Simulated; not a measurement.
# Ir3LaB2, HSE06: a self-consistent calculation at fixed positions

Program: an electronic-structure code (development build), plane waves with its own PAW datasets. The cell is a known structure type with other elements put in, at an estimated volume. It was generated, and needn't be a real material.

## Input

Lengths are in Å, energies in eV and positions fractional. Keys for the starting density, mixing and convergence are left out.

```yaml
crystal:
  lattice:
    - [2.722051, 4.714728, 0.0]
    - [-2.722051, 4.714728, 0.0]
    - [0.0, 0.0, 3.227097]
  atoms:
    - { symbol: Ir, position: [0.5, 0.5, 0.5], spin: 1.0 }
    - { symbol: Ir, position: [0.5, 0.0, 0.5], spin: 1.0 }
    - { symbol: Ir, position: [0.0, 0.5, 0.5], spin: 1.0 }
    - { symbol: La, position: [0.0, 0.0, 0.0] }
    - { symbol: B, position: [0.3333, 0.3334, 0.0] }
    - { symbol: B, position: [0.6666, 0.6667, 0.0] }
kpoints:
  mp_grid: { grid: [2, 2, 3], shift: [0, 0, 0] }
magnetization:
  spin_polarized: true
scf:
  occupations: { method: fermi_dirac }
hamiltonian:
  pseudopotentials: { kind: paw }
  xc: hse06
basis:
  ecutwfc: 420
```

## Result

The hybrid ran on the mesh above. Its free energy and density were then corrected to a 4×4×6 mesh, by adding the change that a PBE run showed between the two meshes.

- Free energy: -42382.0524 eV per cell, -7063.6754 eV per atom (its zero depends on the PAW datasets)
- Valence electrons: 68
- k-points at the start of the run: 6
- Spin: collinear
- Total spin moment of the cell: about 0.4 μB

Electrons near each atom are the smooth valence density's integral over a sphere (radii in Å: Ir 1.40, La 1.40, B 1.15). The spheres may overlap, only waves up to 11 Å⁻¹ are summed, and the values aren't ionic charges. The spin moments are the program's own, from other spheres that don't overlap.

| Atom | Electrons | Spin moment, μB |
|---|---|---|
| Ir 1 | 16.34 | 0.07 |
| Ir 2 | 16.34 | 0.07 |
| Ir 3 | 16.34 | 0.07 |
| La 4 | 8.31 | 0.01 |
| B 5 | 3.04 | 0.07 |
| B 6 | 3.04 | 0.07 |

Long-wave Fourier components of the smooth valence density, as its integral over the cell times exp(-iG·r), in electrons:

| h k l | d, Å | Re | Im |
|---|---|---|---|
| 0 1 0 | 4.715 | -8.68 | 0.00 |
| 1 0 0 | 4.715 | -8.68 | 0.00 |
| 1 1 0 | 4.715 | -8.68 | 0.00 |
| 0 0 1 | 3.227 | -24.4 | 0.00 |
| 1 -1 0 | 2.722 | -3.67 | 0.00 |
| 1 2 0 | 2.722 | -3.67 | 0.00 |
| 2 1 0 | 2.722 | -3.67 | 0.00 |
| 0 1 1 | 2.663 | 10.8 | 0.00 |
| 0 1 -1 | 2.663 | 10.8 | 0.00 |
| 1 0 1 | 2.663 | 10.8 | 0.00 |
| 1 0 -1 | 2.663 | 10.8 | 0.00 |
| 1 1 1 | 2.663 | 10.8 | 0.00 |
| 1 1 -1 | 2.663 | 10.8 | 0.00 |
| 0 2 0 | 2.357 | 23.7 | 0.00 |

This state isn't known to be the ground state.
